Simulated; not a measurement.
# Bi4S4Br4, a composed functional: a self-consistent calculation at fixed positions

Program: an electronic-structure code (development build), plane waves with its own PAW datasets. The cell is strained, with displaced atoms. It was generated, and needn't be a real material.

## Input

Lengths are in Å, energies in eV and positions fractional. Keys for the starting density, mixing and convergence are left out.

```yaml
crystal:
  lattice:
    - [8.106506, -0.021979, 0.069766]
    - [-0.026583, 9.973879, 0.048099]
    - [0.034883, 0.019884, 4.101246]
  atoms:
    - { symbol: Bi, position: [0.133294, 0.145246, 0.201094] }
    - { symbol: Bi, position: [0.846651, 0.88288, 0.70777] }
    - { symbol: Bi, position: [0.646762, 0.361216, 0.276111] }
    - { symbol: Bi, position: [0.381698, 0.638895, 0.721846] }
    - { symbol: S, position: [0.774478, 0.05457, 0.279917] }
    - { symbol: S, position: [0.208288, 0.944458, 0.742562] }
    - { symbol: S, position: [0.309142, 0.466149, 0.243213] }
    - { symbol: S, position: [0.688083, 0.545532, 0.698827] }
    - { symbol: Br, position: [0.465072, 0.83659, 0.239744] }
    - { symbol: Br, position: [0.491907, 0.170112, 0.766831] }
    - { symbol: Br, position: [0.976858, 0.70304, 0.212174] }
    - { symbol: Br, position: [0.004507, 0.308118, 0.710989] }
kpoints:
  mp_grid: { grid: [3, 2, 5], shift: [0.5, 0.5, 0.5] }
magnetization:
  spin_polarized: false
scf:
  occupations: { method: cold, width: 0.2271 }
  lower_state_search: "off"
hamiltonian:
  pseudopotentials: { kind: paw }
  xc:
    exchange: { pbe: { weight: 1.0, kappa: 0.629, mu: 0.1213 } }
    correlation: lyp
basis:
  ecutwfc: 420
```

## Result

- Free energy: -63253.6248 eV per cell, -5271.1354 eV per atom (its zero depends on the PAW datasets)
- Energy extrapolated to zero smearing: -63253.6248 eV per cell
- Valence electrons: 112
- k-points at the start of the run: 15
- Spin: not polarised

Electrons near each atom are the smooth valence density's integral over a sphere (radii in Å: Bi 1.40, S 1.32, Br 1.40). The spheres may overlap, only waves up to 11 Å⁻¹ are summed, and the values aren't ionic charges.

| Atom | Electrons |
|---|---|
| Bi 1 | 12.57 |
| Bi 2 | 12.64 |
| Bi 3 | 12.59 |
| Bi 4 | 12.66 |
| S 5 | 5.22 |
| S 6 | 5.09 |
| S 7 | 5.18 |
| S 8 | 5.24 |
| Br 9 | 6.06 |
| Br 10 | 6.01 |
| Br 11 | 6.05 |
| Br 12 | 6.08 |

Long-wave Fourier components of the smooth valence density, as its integral over the cell times exp(-iG·r), in electrons:

| h k l | d, Å | Re | Im |
|---|---|---|---|
| 0 1 0 | 9.973 | 2.91 | -1.16 |
| 1 0 0 | 8.105 | -3.00 | 1.75 |
| 1 -1 0 | 6.307 | 16.6 | 2.92 |
| 1 1 0 | 6.273 | 18.1 | -2.42 |
| 0 2 0 | 4.987 | -4.01 | 0.53 |
| 1 -2 0 | 4.258 | 18.6 | 1.09 |
| 1 2 0 | 4.237 | -23.9 | 3.90 |
| 0 0 1 | 4.101 | -4.27 | -0.11 |
| 2 0 0 | 4.053 | -2.28 | 2.19 |
| 0 1 1 | 3.806 | -15.1 | -1.42 |
| 0 1 -1 | 3.780 | 20.1 | -3.72 |
| 2 -1 0 | 3.762 | 26.2 | 0.13 |
| 2 1 0 | 3.747 | -29.8 | 1.42 |
| 1 0 1 | 3.685 | 2.17 | -7.45 |

This state isn't known to be the ground state.
